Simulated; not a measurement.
# Nb2P2S2, a composed functional: a self-consistent calculation at fixed positions

Program: an electronic-structure code (development build), plane waves with its own PAW datasets. The cell is strained, with displaced atoms. It was generated, and needn't be a real material.

## Input

Lengths are in Å, energies in eV and positions fractional. Keys for the starting density, mixing and convergence are left out.

```yaml
crystal:
  lattice:
    - [0.012963, -0.110749, 4.783191]
    - [3.562154, -0.044265, 0.009432]
    - [1.698117, 6.034456, -2.526107]
  atoms:
    - { symbol: Nb, position: [0.636522, 0.923146, 0.259375] }
    - { symbol: Nb, position: [0.409809, 0.073601, 0.773035] }
    - { symbol: P, position: [0.263944, 0.430805, 0.988643] }
    - { symbol: P, position: [0.784308, 0.47977, 0.023655] }
    - { symbol: S, position: [0.214744, 0.818802, 0.392985] }
    - { symbol: S, position: [0.774192, 0.260436, 0.564325] }
kpoints:
  mp_grid: { grid: [3, 3, 2], shift: [0, 0, 0] }
magnetization:
  spin_polarized: false
scf:
  occupations: { method: fermi_dirac }
hamiltonian:
  pseudopotentials: { kind: paw }
  xc: { exchange: pbe, correlation: pbe, exx: { coeff: 0.254 } }
basis:
  ecutwfc: 420
```

## Result

The hybrid ran on the mesh above. Its free energy and density were then corrected to a 4×5×3 mesh, by adding the change that a PBE run showed between the two meshes.

- Free energy: -12430.3785 eV per cell, -2071.7297 eV per atom (its zero depends on the PAW datasets)
- Valence electrons: 48
- k-points at the start of the run: 10
- Spin: not polarised

Electrons near each atom are the smooth valence density's integral over a sphere (radii in Å: Nb 1.40, P 1.39, S 1.32). The spheres may overlap, only waves up to 11 Å⁻¹ are summed, and the values aren't ionic charges.

| Atom | Electrons |
|---|---|
| Nb 1 | 11.44 |
| Nb 2 | 11.29 |
| P 3 | 4.94 |
| P 4 | 4.81 |
| S 5 | 5.43 |
| S 6 | 5.44 |

Long-wave Fourier components of the smooth valence density, as its integral over the cell times exp(-iG·r), in electrons:

| h k l | d, Å | Re | Im |
|---|---|---|---|
| 0 0 1 | 5.995 | 0.29 | -1.51 |
| 1 0 -1 | 4.512 | -10.4 | 0.33 |
| 1 0 0 | 4.371 | -12.0 | 2.01 |
| 0 1 0 | 3.437 | 10.5 | -1.49 |
| 0 1 1 | 3.391 | 5.44 | -2.02 |
| 1 0 -2 | 3.138 | 4.67 | 1.65 |
| 1 0 1 | 2.998 | 4.95 | -2.71 |
| 0 0 2 | 2.998 | -7.13 | 3.20 |
| 1 1 0 | 2.862 | -8.21 | 0.64 |
| 1 -1 -1 | 2.849 | -6.58 | 1.03 |
| 0 1 -1 | 2.692 | -9.69 | -0.34 |
| 1 1 -1 | 2.632 | -6.80 | 1.30 |
| 0 1 2 | 2.627 | -14.8 | 1.33 |
| 1 -1 -2 | 2.581 | 1.02 | -0.17 |

This state isn't known to be the ground state.
